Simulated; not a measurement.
# Zr2Se2Sb2, PBE: a self-consistent calculation at fixed positions

Program: an electronic-structure code (development build), plane waves with its own PAW datasets. The cell is a known structure type with other elements put in, then strained and with its atoms displaced. It was generated, and needn't be a real material.

## Input

Lengths are in Å, energies in eV and positions fractional. Keys for the starting density, mixing and convergence are left out.

```yaml
crystal:
  lattice:
    - [4.010516, -0.061232, 0.008454]
    - [-0.061232, 3.846644, 0.023631]
    - [0.018868, 0.05274, 8.784466]
  atoms:
    - { symbol: Zr, position: [0.036217, 0.443898, 0.299469] }
    - { symbol: Zr, position: [0.484681, 0.002568, 0.751328] }
    - { symbol: Se, position: [0.056519, 0.456165, 0.618679] }
    - { symbol: Se, position: [0.439365, 0.961369, 0.365478] }
    - { symbol: Sb, position: [0.002941, 0.982932, 0.982264] }
    - { symbol: Sb, position: [0.515294, 0.446545, 0.014773] }
kpoints:
  mp_grid: { grid: [5, 5, 2], shift: [0.5, 0.0, 0.5] }
magnetization:
  spin_polarized: false
scf:
  occupations: { method: fermi_dirac }
  lower_state_search: "off"
hamiltonian:
  pseudopotentials: { kind: paw }
  xc: pbe
basis:
  ecutwfc: 420
```

## Result

- Free energy: -32277.7693 eV per cell, -5379.6282 eV per atom (its zero depends on the PAW datasets)
- Energy extrapolated to zero smearing: -32277.7005 eV per cell
- Valence electrons: 86
- k-points at the start of the run: 25
- Spin: not polarised

Electrons near each atom are the smooth valence density's integral over a sphere (radii in Å: Zr 1.40, Se 1.40, Sb 1.40). The spheres may overlap, only waves up to 11 Å⁻¹ are summed, and the values aren't ionic charges.

| Atom | Electrons |
|---|---|
| Zr 1 | 10.01 |
| Zr 2 | 10.01 |
| Se 3 | 15.06 |
| Se 4 | 15.17 |
| Sb 5 | 13.46 |
| Sb 6 | 13.40 |

Long-wave Fourier components of the smooth valence density, as its integral over the cell times exp(-iG·r), in electrons:

| h k l | d, Å | Re | Im |
|---|---|---|---|
| 0 0 1 | 8.784 | 3.21 | -0.27 |
| 0 0 2 | 4.392 | 6.76 | 5.37 |
| 1 0 0 | 4.009 | -0.04 | -10.9 |
| 0 1 0 | 3.845 | 1.18 | -5.49 |
| 1 0 1 | 3.653 | -4.39 | 12.0 |
| 1 0 -1 | 3.641 | -1.80 | 2.90 |
| 0 1 1 | 3.538 | 5.13 | -2.36 |
| 0 1 -1 | 3.507 | 1.52 | 0.42 |
| 1 0 2 | 2.968 | 4.43 | -10.9 |
| 1 0 -2 | 2.954 | 1.89 | 16.0 |
| 0 0 3 | 2.928 | 36.3 | 0.55 |
| 0 1 2 | 2.911 | -8.07 | 20.4 |
| 0 1 -2 | 2.876 | 2.01 | -21.6 |
| 1 -1 0 | 2.819 | -12.7 | 2.48 |

This state isn't known to be the ground state.
